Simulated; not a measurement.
# Zn2C2O6, a composed functional: a self-consistent calculation at fixed positions

Program: an electronic-structure code (development build), plane waves with its own PAW datasets. The cell is a known structure type with other elements put in, at an estimated volume. It was generated, and needn't be a real material.

## Input

Lengths are in Å, energies in eV and positions fractional. Keys for the starting density, mixing and convergence are left out.

```yaml
crystal:
  lattice:
    - [4.586178, 0.0, 0.0]
    - [-2.293089, 3.971748, 0.0]
    - [-2.293089, 1.323913, 4.954949]
  atoms:
    - { symbol: Zn, position: [0.0, 0.0, 0.0] }
    - { symbol: Zn, position: [0.5, 0.5, 0.5] }
    - { symbol: C, position: [0.25, 0.75, 0.75] }
    - { symbol: C, position: [0.75, 0.25, 0.25] }
    - { symbol: O, position: [0.529, 0.75, 0.75] }
    - { symbol: O, position: [0.25, 0.029, 0.75] }
    - { symbol: O, position: [0.971, 0.471, 0.75] }
    - { symbol: O, position: [0.471, 0.25, 0.25] }
    - { symbol: O, position: [0.75, 0.971, 0.25] }
    - { symbol: O, position: [0.029, 0.529, 0.25] }
kpoints:
  mp_grid: { grid: [5, 5, 4], shift: [0.0, 0.0, 0.0] }
magnetization:
  spin_polarized: false
scf:
  occupations: { method: fermi_dirac }
  lower_state_search: "off"
hamiltonian:
  pseudopotentials: { kind: paw }
  xc: { exchange: r2scan, correlation: pbe }
basis:
  ecutwfc: 500
```

## Result

- Free energy: -10565.6233 eV per cell, -1056.5623 eV per atom (its zero depends on the PAW datasets)
- Energy extrapolated to zero smearing: -10565.6233 eV per cell
- Valence electrons: 68
- k-points at the start of the run: 33
- Spin: not polarised

Electrons near each atom are the smooth valence density's integral over a sphere (radii in Å: Zn 1.40, C 1.06, O 0.95). The spheres may overlap, only waves up to 11 Å⁻¹ are summed, and the values aren't ionic charges.

| Atom | Electrons |
|---|---|
| Zn 1 | 11.51 |
| Zn 2 | 11.51 |
| C 3 | 6.02 |
| C 4 | 6.02 |
| O 5 | 6.06 |
| O 6 | 6.06 |
| O 7 | 6.06 |
| O 8 | 6.06 |
| O 9 | 6.06 |
| O 10 | 6.06 |

Long-wave Fourier components of the smooth valence density, as its integral over the cell times exp(-iG·r), in electrons:

| h k l | d, Å | Re | Im |
|---|---|---|---|
| 1 0 -1 | 3.503 | 7.27 | 0.00 |
| 1 -1 0 | 3.503 | 7.27 | 0.00 |
| 0 1 1 | 3.503 | 7.27 | 0.00 |
| 0 1 -1 | 2.714 | 24.7 | 0.00 |
| 1 0 1 | 2.714 | 24.7 | 0.00 |
| 1 -1 -2 | 2.714 | 24.7 | 0.00 |
| 0 0 2 | 2.478 | -11.4 | 0.00 |
| 1 1 0 | 2.293 | 7.71 | 0.00 |
| 1 -2 -1 | 2.293 | 7.71 | 0.00 |
| 2 -1 -1 | 2.293 | 7.71 | 0.00 |
| 1 -2 0 | 2.081 | 15.0 | 0.00 |
| 2 -1 0 | 2.081 | -15.0 | 0.00 |
| 2 -1 -2 | 2.081 | 15.0 | 0.00 |
| 1 1 1 | 2.081 | 15.0 | 0.00 |

This state isn't known to be the ground state.
